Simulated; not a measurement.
# Cr2AlB2, a composed functional: a self-consistent calculation at fixed positions

Program: an electronic-structure code (development build), plane waves with its own PAW datasets. The cell is strained, with displaced atoms. It was generated, and needn't be a real material.

## Input

Lengths are in Å, energies in eV and positions fractional. Keys for the starting density, mixing and convergence are left out.

```yaml
crystal:
  lattice:
    - [2.802485, -0.005922, 0.064162]
    - [1.412383, -5.632409, -0.106562]
    - [-0.064821, -0.074457, -2.956808]
  atoms:
    - { symbol: Cr, position: [0.114878, 0.728641, 0.979375] }
    - { symbol: Cr, position: [0.899672, 0.279439, 0.034671] }
    - { symbol: Al, position: [0.464361, 0.995963, 0.516283] }
    - { symbol: B, position: [0.297665, 0.407403, 0.559935] }
    - { symbol: B, position: [0.796173, 0.568744, 0.451378] }
kpoints:
  mp_grid: { grid: [5, 2, 5], shift: [0, 0, 0] }
magnetization:
  spin_polarized: false
scf:
  occupations: { method: fermi_dirac }
hamiltonian:
  pseudopotentials: { kind: paw }
  xc:
    exchange: pbe
    correlation: pbe
    exx: { coeff: 0.116, omega: 0.178 }
basis:
  ecutwfc: 420
```

## Result

The hybrid ran on the mesh above. Its free energy and density were then corrected to a 7×3×6 mesh, by adding the change that a PBE run showed between the two meshes.

- Free energy: -7603.7098 eV per cell, -1520.7420 eV per atom (its zero depends on the PAW datasets)
- Valence electrons: 37
- k-points at the start of the run: 26
- Spin: not polarised

Electrons near each atom are the smooth valence density's integral over a sphere (radii in Å: Cr 1.40, Al 1.40, B 1.15). The spheres may overlap, only waves up to 11 Å⁻¹ are summed, and the values aren't ionic charges.

| Atom | Electrons |
|---|---|
| Cr 1 | 14.12 |
| Cr 2 | 14.26 |
| Al 3 | 2.80 |
| B 4 | 3.63 |
| B 5 | 3.63 |

Long-wave Fourier components of the smooth valence density, as its integral over the cell times exp(-iG·r), in electrons:

| h k l | d, Å | Re | Im |
|---|---|---|---|
| 0 1 0 | 5.624 | -6.17 | -0.17 |
| 0 0 1 | 2.952 | 15.2 | -0.66 |
| 0 2 0 | 2.812 | -15.3 | 1.13 |
| 1 1 0 | 2.721 | 7.08 | -0.45 |
| 1 0 0 | 2.714 | 13.4 | -0.72 |
| 0 1 1 | 2.669 | -3.64 | 0.52 |
| 0 1 -1 | 2.562 | 1.45 | 0.12 |
| 1 2 0 | 2.250 | -12.4 | 1.11 |
| 1 -1 0 | 2.237 | -10.3 | -0.08 |
| 0 2 1 | 2.089 | -13.0 | 1.01 |
| 1 0 -1 | 2.056 | 8.30 | 0.10 |
| 1 1 -1 | 2.033 | 9.27 | -0.47 |
| 0 2 -1 | 1.987 | -12.9 | 0.06 |
| 1 1 1 | 1.970 | 4.32 | -0.57 |

This state isn't known to be the ground state.
